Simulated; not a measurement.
# CrS2Li, a composed functional: a self-consistent calculation at fixed positions

Program: an electronic-structure code (development build), plane waves with its own PAW datasets. The cell matches entry 4344371 of the Crystallography Open Database, at 0.976 times its volume per atom.

## Input

Lengths are in Å, energies in eV and positions fractional. Keys for the starting density, mixing and convergence are left out.

```yaml
crystal:
  lattice:
    - [3.42856733, 0.0, 0.0]
    - [-1.71428367, 2.96922264, 0.0]
    - [0.0, 0.0, 5.97221509]
  atoms:
    - { symbol: Cr, position: [0.0, 0.0, 0.0], spin: 3.0 }
    - { symbol: S, position: [0.3333, 0.6667, 0.2247], spin: 0.0 }
    - { symbol: S, position: [0.6667, 0.3333, 0.7753], spin: 0.0 }
    - { symbol: Li, position: [0.0, 0.0, 0.5], spin: 0.0 }
kpoints:
  mp_grid: { grid: [2, 2, 1], shift: [0, 0, 0] }
magnetization:
  spin_polarized: true
scf:
  occupations: { method: fermi_dirac }
hamiltonian:
  pseudopotentials: { kind: paw }
  xc: { preset: r2scan0, exx: 0.236 }
basis:
  ecutwfc: 500
```

## Result

The hybrid ran on the mesh above. Its free energy and density were then corrected to a 6×6×3 mesh, by adding the change that an r2SCAN run showed between the two meshes.

- Free energy: -5402.9465 eV per cell, -1350.7366 eV per atom (its zero depends on the PAW datasets)
- Valence electrons: 29
- k-points at the start of the run: 3
- Spin: collinear
- Total spin moment of the cell: about 3.0 μB

Electrons near each atom are the smooth valence density's integral over a sphere (radii in Å: Cr 1.40, S 1.32, Li 1.40). The spheres may overlap, only waves up to 11 Å⁻¹ are summed, and the values aren't ionic charges. The spin moments are the program's own, from other spheres that don't overlap.

| Atom | Electrons | Spin moment, μB |
|---|---|---|
| Cr 1 | 13.45 | 2.90 |
| S 2 | 5.54 | -0.11 |
| S 3 | 5.54 | -0.11 |
| Li 4 | 2.79 | 0.00 |

Long-wave Fourier components of the smooth valence density, as its integral over the cell times exp(-iG·r), in electrons:

| h k l | d, Å | Re | Im |
|---|---|---|---|
| 0 0 1 | 5.972 | 11.4 | 0.00 |
| 0 0 2 | 2.986 | 6.08 | 0.00 |
| 1 -1 0 | 2.969 | 8.45 | 0.00 |
| 1 0 0 | 2.969 | 8.46 | 0.00 |
| 0 1 0 | 2.969 | 8.46 | 0.00 |
| 1 -1 1 | 2.659 | 10.1 | 0.00 |
| 1 -1 -1 | 2.659 | 2.89 | 0.00 |
| 1 0 1 | 2.659 | 2.89 | 0.00 |
| 1 0 -1 | 2.659 | 10.1 | 0.00 |
| 0 1 1 | 2.659 | 10.1 | 0.00 |
| 0 1 -1 | 2.659 | 2.89 | 0.00 |
| 1 -1 2 | 2.106 | 10.0 | 0.00 |
| 1 -1 -2 | 2.106 | 8.85 | 0.00 |
| 1 0 2 | 2.106 | 8.85 | 0.00 |

This state isn't known to be the ground state. A hybrid can settle in a wrong state on a partly filled d or f shell, so these values are doubtful.
